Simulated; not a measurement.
# La3Os2O10, PBE: a self-consistent calculation at fixed positions

Program: an electronic-structure code (development build), plane waves with its own PAW datasets. The cell is a slab in vacuum. It was generated, and needn't be a real material.

## Input

Lengths are in Å, energies in eV and positions fractional. Keys for the starting density, mixing and convergence are left out.

```yaml
crystal:
  lattice:
    - [6.92849, 0.0, 0.0]
    - [1.715753, -5.198776, 0.0]
    - [0.0, 0.0, 19.84509714]
  atoms:
    - { symbol: La, position: [0.13758, 0.470307, 0.49951288] }
    - { symbol: La, position: [0.575083, 0.729302, 0.43471488] }
    - { symbol: La, position: [0.69089, 0.184057, 0.57061743] }
    - { symbol: Os, position: [0.869, 0.105315, 0.40431065] }
    - { symbol: Os, position: [0.403432, 0.815966, 0.59733365] }
    - { symbol: O, position: [0.111891, 0.795139, 0.59618837] }
    - { symbol: O, position: [0.133295, 0.125112, 0.39913969] }
    - { symbol: O, position: [0.874013, 0.91991, 0.4761752] }
    - { symbol: O, position: [0.227512, 0.640739, 0.39757914] }
    - { symbol: O, position: [0.384911, 0.064863, 0.52616298] }
    - { symbol: O, position: [0.015851, 0.327539, 0.60242086] }
    - { symbol: O, position: [0.832222, 0.362859, 0.47085258] }
    - { symbol: O, position: [0.439843, 0.572017, 0.52662674] }
    - { symbol: O, position: [0.575153, 0.171296, 0.41172281] }
    - { symbol: O, position: [0.682341, 0.784087, 0.58766355] }
kpoints:
  mp_grid: { grid: [3, 4, 1], shift: [0.5, 0.0, 0.0] }
magnetization:
  spin_polarized: false
scf:
  occupations: { method: fermi_dirac }
hamiltonian:
  pseudopotentials: { kind: paw }
  xc: pbe
basis:
  ecutwfc: 420
```

## Result

- Free energy: -47189.0557 eV per cell, -3145.9370 eV per atom (its zero depends on the PAW datasets)
- Energy extrapolated to zero smearing: -47188.8062 eV per cell
- Valence electrons: 125
- k-points at the start of the run: 7
- Spin: not polarised

Electrons near each atom are the smooth valence density's integral over a sphere (radii in Å: La 1.40, Os 1.40, O 0.95). The spheres may overlap, only waves up to 11 Å⁻¹ are summed, and the values aren't ionic charges.

| Atom | Electrons |
|---|---|
| La 1 | 8.27 |
| La 2 | 8.21 |
| La 3 | 8.25 |
| Os 4 | 15.71 |
| Os 5 | 15.18 |
| O 6 | 5.46 |
| O 7 | 5.54 |
| O 8 | 5.82 |
| O 9 | 5.42 |
| O 10 | 5.68 |
| O 11 | 5.40 |
| O 12 | 5.78 |
| O 13 | 5.78 |
| O 14 | 5.59 |
| O 15 | 5.67 |

Long-wave Fourier components of the smooth valence density, as its integral over the cell times exp(-iG·r), in electrons:

| h k l | d, Å | Re | Im |
|---|---|---|---|
| 0 0 1 | 19.845 | -109 | 0.26 |
| 0 0 2 | 9.922 | 67.8 | -0.37 |
| 0 0 3 | 6.615 | -18.5 | 0.28 |
| 1 0 0 | 6.579 | -2.23 | 3.86 |
| 1 0 1 | 6.245 | 8.31 | -11.8 |
| 1 0 -1 | 6.245 | -3.06 | 3.79 |
| 1 0 2 | 5.484 | -13.2 | 17.1 |
| 1 0 -2 | 5.484 | 6.33 | -8.80 |
| 0 1 0 | 5.199 | 14.1 | 3.03 |
| 0 1 1 | 5.029 | -21.8 | -4.97 |
| 0 1 -1 | 5.029 | 0.08 | 0.56 |
| 0 0 4 | 4.961 | -20.8 | -0.04 |
| 1 1 0 | 4.893 | 14.6 | -7.92 |
| 1 1 1 | 4.750 | -4.08 | -1.13 |

This state isn't known to be the ground state.
